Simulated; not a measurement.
# AgMgAs, r2SCAN: a self-consistent calculation at fixed positions

Program: an electronic-structure code (development build), plane waves with its own PAW datasets. The cell is a slab in vacuum. It was generated, and needn't be a real material.

## Input

Lengths are in Å, energies in eV and positions fractional. Keys for the starting density, mixing and convergence are left out.

```yaml
crystal:
  lattice:
    - [4.236253, 0.0, 0.0]
    - [-2.012301, 3.748966, 0.0]
    - [0.0, 0.0, 19.81228557]
  atoms:
    - { symbol: Ag, position: [0.748436, 0.234913, 0.42902673] }
    - { symbol: Mg, position: [0.657796, 0.273094, 0.57097328] }
    - { symbol: As, position: [0.308895, 0.58571, 0.48013949] }
kpoints:
  mp_grid: { grid: [5, 5, 1], shift: [0.0, 0.5, 0.0] }
magnetization:
  spin_polarized: false
scf:
  occupations: { method: fermi_dirac }
  lower_state_search: "off"
hamiltonian:
  pseudopotentials: { kind: paw }
  xc: r2scan
efield:
  axis: 3
  dipole_correction: true
basis:
  ecutwfc: 500
```

## Result

- Free energy: -14392.9983 eV per cell, -4797.6661 eV per atom (its zero depends on the PAW datasets)
- Energy extrapolated to zero smearing: -14392.9597 eV per cell
- Valence electrons: 44
- k-points at the start of the run: 13
- Spin: not polarised

Electrons near each atom are the smooth valence density's integral over a sphere (radii in Å: Ag 1.40, Mg 1.40, As 1.40). The spheres may overlap, only waves up to 11 Å⁻¹ are summed, and the values aren't ionic charges.

| Atom | Electrons |
|---|---|
| Ag 1 | 18.06 |
| Mg 2 | 8.59 |
| As 3 | 14.01 |

Long-wave Fourier components of the smooth valence density, as its integral over the cell times exp(-iG·r), in electrons:

| h k l | d, Å | Re | Im |
|---|---|---|---|
| 0 0 1 | 19.812 | -40.6 | -5.72 |
| 0 0 2 | 9.906 | 31.4 | 10.4 |
| 0 0 3 | 6.604 | -19.0 | -13.1 |
| 0 0 4 | 4.953 | 6.24 | 13.7 |
| 0 0 5 | 3.962 | 4.17 | -12.3 |
| 0 1 0 | 3.749 | -9.59 | -16.0 |
| 1 0 0 | 3.732 | -8.37 | 10.0 |
| 0 1 1 | 3.684 | 7.26 | 14.0 |
| 0 1 -1 | 3.684 | 11.7 | 13.7 |
| 1 0 1 | 3.668 | 10.0 | -9.32 |
| 1 0 -1 | 3.668 | 5.74 | -6.85 |
| 1 -1 0 | 3.643 | -21.7 | 7.36 |
| 1 -1 1 | 3.583 | 23.6 | -3.69 |
| 1 -1 -1 | 3.583 | 15.6 | -11.4 |

This state isn't known to be the ground state.
